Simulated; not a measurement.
# Y8N8, PBE: a self-consistent calculation at fixed positions

Program: an electronic-structure code (development build), plane waves with its own PAW datasets. The cell is strained, with displaced atoms. It was generated, and needn't be a real material.

## Input

Lengths are in Å, energies in eV and positions fractional. Keys for the starting density, mixing and convergence are left out.

```yaml
crystal:
  lattice:
    - [0.019582, 4.755197, 4.830116]
    - [7.42258, 0.03615, 2.408281]
    - [4.990534, 0.132473, -4.943007]
  atoms:
    - { symbol: "Y", position: [0.013452, 0.991256, 0.996952] }
    - { symbol: "Y", position: [0.504234, 0.993635, 0.006754] }
    - { symbol: "Y", position: [0.000869, 0.998424, 0.501058] }
    - { symbol: "Y", position: [0.016709, 0.494391, 0.267177] }
    - { symbol: "Y", position: [0.500362, 0.999959, 0.497313] }
    - { symbol: "Y", position: [0.517616, 0.509987, 0.258053] }
    - { symbol: "Y", position: [0.000756, 0.498843, 0.758669] }
    - { symbol: "Y", position: [0.487302, 0.503182, 0.727516] }
    - { symbol: "N", position: [0.489391, 0.252132, 0.106784] }
    - { symbol: "N", position: [0.013701, 0.23866, 0.151031] }
    - { symbol: "N", position: [0.502844, 0.246939, 0.635908] }
    - { symbol: "N", position: [0.507225, 0.731192, 0.408339] }
    - { symbol: "N", position: [0.997426, 0.247591, 0.620511] }
    - { symbol: "N", position: [0.994045, 0.76569, 0.35831] }
    - { symbol: "N", position: [0.508006, 0.747614, 0.875489] }
    - { symbol: "N", position: [0.973718, 0.760872, 0.843766] }
kpoints:
  mp_grid: { grid: [4, 3, 4], shift: [0.0, 0.0, 0.5] }
magnetization:
  spin_polarized: false
scf:
  occupations: { method: fermi_dirac }
  lower_state_search: "off"
hamiltonian:
  pseudopotentials: { kind: paw }
  xc: pbe
basis:
  ecutwfc: 420
```

## Result

- Free energy: -33887.5460 eV per cell, -2117.9716 eV per atom (its zero depends on the PAW datasets)
- Energy extrapolated to zero smearing: -33887.5396 eV per cell
- Valence electrons: 128
- k-points at the start of the run: 24
- Spin: not polarised

Electrons near each atom are the smooth valence density's integral over a sphere (radii in Å: Y 1.40, N 1.02). The spheres may overlap, only waves up to 11 Å⁻¹ are summed, and the values aren't ionic charges.

| Atom | Electrons |
|---|---|
| Y 1 | 9.03 |
| Y 2 | 9.05 |
| Y 3 | 9.06 |
| Y 4 | 9.04 |
| Y 5 | 9.09 |
| Y 6 | 9.03 |
| Y 7 | 9.05 |
| Y 8 | 9.12 |
| N 9 | 4.80 |
| N 10 | 4.80 |
| N 11 | 4.83 |
| N 12 | 4.89 |
| N 13 | 4.85 |
| N 14 | 4.84 |
| N 15 | 4.80 |
| N 16 | 4.84 |

Long-wave Fourier components of the smooth valence density, as its integral over the cell times exp(-iG·r), in electrons:

| h k l | d, Å | Re | Im |
|---|---|---|---|
| 0 1 1 | 6.034 | 1.53 | -0.38 |
| 1 0 -1 | 5.872 | 0.51 | 0.33 |
| 0 1 0 | 5.659 | 0.60 | 1.16 |
| 1 1 0 | 5.611 | -0.30 | -0.70 |
| 1 0 0 | 4.834 | -0.07 | -0.29 |
| 0 0 1 | 4.570 | -2.85 | 0.71 |
| 1 -1 -1 | 4.434 | -0.94 | -1.73 |
| 0 2 1 | 3.793 | -1.62 | 0.43 |
| 1 1 -1 | 3.790 | -0.28 | 0.91 |
| 1 -1 -2 | 3.510 | -0.11 | 1.96 |
| 1 2 0 | 3.467 | 0.14 | 2.01 |
| 1 2 1 | 3.343 | 4.08 | 0.51 |
| 1 1 1 | 3.339 | -3.35 | 0.94 |
| 2 1 -1 | 3.260 | -1.69 | -0.60 |

This state isn't known to be the ground state.
